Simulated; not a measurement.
# Cs2Ho2Zn2Cr6, a composed functional: a self-consistent calculation at fixed positions

Program: an electronic-structure code (development build), plane waves with its own PAW datasets. The cell is a known structure type with other elements put in, then strained and with its atoms displaced. It was generated, and needn't be a real material.

## Input

Lengths are in Å, energies in eV and positions fractional. Keys for the starting density, mixing and convergence are left out.

```yaml
crystal:
  lattice:
    - [3.823909, 0.111977, -0.015327]
    - [1.698024, -7.450001, -0.050559]
    - [0.040565, -0.059424, -10.335598]
  atoms:
    - { symbol: Cs, position: [0.736496, 0.504892, 0.751148] }
    - { symbol: Cs, position: [0.233519, 0.492263, 0.251192] }
    - { symbol: Ho, position: [0.996815, 0.994995, 0.991374] }
    - { symbol: Ho, position: [0.986009, 0.005827, 0.503448] }
    - { symbol: Zn, position: [0.469912, 0.075761, 0.744339] }
    - { symbol: Zn, position: [0.532669, 0.910665, 0.254105] }
    - { symbol: Cr, position: [0.373236, 0.235522, 0.941703] }
    - { symbol: Cr, position: [0.633433, 0.752123, 0.451167] }
    - { symbol: Cr, position: [0.633975, 0.75908, 0.053845] }
    - { symbol: Cr, position: [0.378761, 0.232243, 0.555354] }
    - { symbol: Cr, position: [0.078367, 0.875382, 0.755183] }
    - { symbol: Cr, position: [0.916996, 0.128829, 0.258189] }
kpoints:
  mp_grid: { grid: [5, 3, 2], shift: [0.0, 0.0, 0.5] }
magnetization:
  spin_polarized: false
scf:
  occupations: { method: fermi_dirac }
  lower_state_search: "off"
hamiltonian:
  pseudopotentials: { kind: paw }
  xc:
    exchange: { pbe: { weight: 1.0, kappa: 1.239, mu: 0.1923 } }
    correlation: { pbe: { weight: 1.0, beta: 0.0874 } }
basis:
  ecutwfc: 420
```

## Result

- Free energy: -60637.5107 eV per cell, -5053.1259 eV per atom (its zero depends on the PAW datasets)
- Energy extrapolated to zero smearing: -60636.6387 eV per cell
- Valence electrons: 168
- k-points at the start of the run: 15
- Spin: not polarised

Electrons near each atom are the smooth valence density's integral over a sphere (radii in Å: Cs 1.40, Ho 1.40, Zn 1.40, Cr 1.40). The spheres may overlap, only waves up to 11 Å⁻¹ are summed, and the values aren't ionic charges.

| Atom | Electrons |
|---|---|
| Cs 1 | 6.72 |
| Cs 2 | 6.72 |
| Ho 3 | 19.31 |
| Ho 4 | 19.32 |
| Zn 5 | 11.71 |
| Zn 6 | 11.56 |
| Cr 7 | 13.05 |
| Cr 8 | 13.01 |
| Cr 9 | 13.06 |
| Cr 10 | 13.15 |
| Cr 11 | 13.14 |
| Cr 12 | 13.02 |

Long-wave Fourier components of the smooth valence density, as its integral over the cell times exp(-iG·r), in electrons:

| h k l | d, Å | Re | Im |
|---|---|---|---|
| 0 0 1 | 10.335 | -1.22 | 2.41 |
| 0 1 0 | 7.496 | 65.3 | 0.47 |
| 0 1 1 | 6.102 | 8.55 | 4.68 |
| 0 1 -1 | 6.034 | -9.52 | -0.73 |
| 0 0 2 | 5.167 | 15.9 | 2.89 |
| 0 1 2 | 4.278 | 13.0 | 2.11 |
| 0 1 -2 | 4.231 | 11.8 | -1.15 |
| 1 0 0 | 3.753 | 1.93 | 3.00 |
| 0 2 0 | 3.748 | 6.62 | -1.95 |
| 1 1 0 | 3.651 | 0.37 | 0.88 |
| 0 2 1 | 3.537 | -2.35 | 6.74 |
| 1 0 1 | 3.534 | 16.3 | -1.82 |
| 1 0 -1 | 3.522 | -14.7 | -1.40 |
| 0 2 -1 | 3.510 | 2.09 | 1.71 |

This state isn't known to be the ground state.
